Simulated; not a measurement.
# ScLaS2, PBE: a self-consistent calculation at fixed positions

Program: an electronic-structure code (development build), plane waves with its own PAW datasets. The cell is a known structure type with other elements put in, at an estimated volume. It was generated, and needn't be a real material.

## Input

Lengths are in Å, energies in eV and positions fractional. Keys for the starting density, mixing and convergence are left out.

```yaml
crystal:
  lattice:
    - [1.897731, 3.286963, 0.0]
    - [-1.897731, 3.286963, 0.0]
    - [0.0, -2.191309, 6.949578]
  atoms:
    - { symbol: Sc, position: [0.0, 0.0, 0.0] }
    - { symbol: La, position: [0.5, 0.5, 0.5] }
    - { symbol: S, position: [0.23376, 0.23376, 0.70128] }
    - { symbol: S, position: [0.76624, 0.76624, 0.29872] }
kpoints:
  mp_grid: { grid: [6, 6, 3], shift: [0.0, 0.0, 0.0] }
magnetization:
  spin_polarized: false
scf:
  occupations: { method: fermi_dirac, width: 0.0133 }
  lower_state_search: "off"
hamiltonian:
  pseudopotentials: { kind: paw }
  xc: pbe
basis:
  ecutwfc: 420
```

## Result

- Free energy: -10195.0162 eV per cell, -2548.7540 eV per atom (its zero depends on the PAW datasets)
- Energy extrapolated to zero smearing: -10195.0161 eV per cell
- Valence electrons: 34
- k-points at the start of the run: 34
- Spin: not polarised

Electrons near each atom are the smooth valence density's integral over a sphere (radii in Å: Sc 1.40, La 1.40, S 1.32). The spheres may overlap, only waves up to 11 Å⁻¹ are summed, and the values aren't ionic charges.

| Atom | Electrons |
|---|---|
| Sc 1 | 9.27 |
| La 2 | 8.65 |
| S 3 | 5.58 |
| S 4 | 5.58 |

Long-wave Fourier components of the smooth valence density, as its integral over the cell times exp(-iG·r), in electrons:

| h k l | d, Å | Re | Im |
|---|---|---|---|
| 0 0 1 | 6.950 | -2.41 | 0.00 |
| 0 0 2 | 3.475 | 6.80 | 0.00 |
| 0 1 0 | 3.247 | 2.64 | 0.00 |
| 1 0 0 | 3.247 | 2.64 | 0.00 |
| 1 1 -1 | 3.247 | 2.64 | 0.00 |
| 0 1 -1 | 3.135 | 5.24 | 0.00 |
| 1 1 0 | 3.135 | 5.24 | 0.00 |
| 1 0 -1 | 3.135 | 5.24 | 0.00 |
| 0 1 1 | 2.780 | 13.6 | 0.00 |
| 1 0 1 | 2.780 | 13.6 | 0.00 |
| 1 1 -2 | 2.780 | 13.6 | 0.00 |
| 0 1 -2 | 2.581 | 4.45 | 0.00 |
| 1 1 1 | 2.581 | 4.45 | 0.00 |
| 1 0 -2 | 2.581 | 4.45 | 0.00 |

This state isn't known to be the ground state.
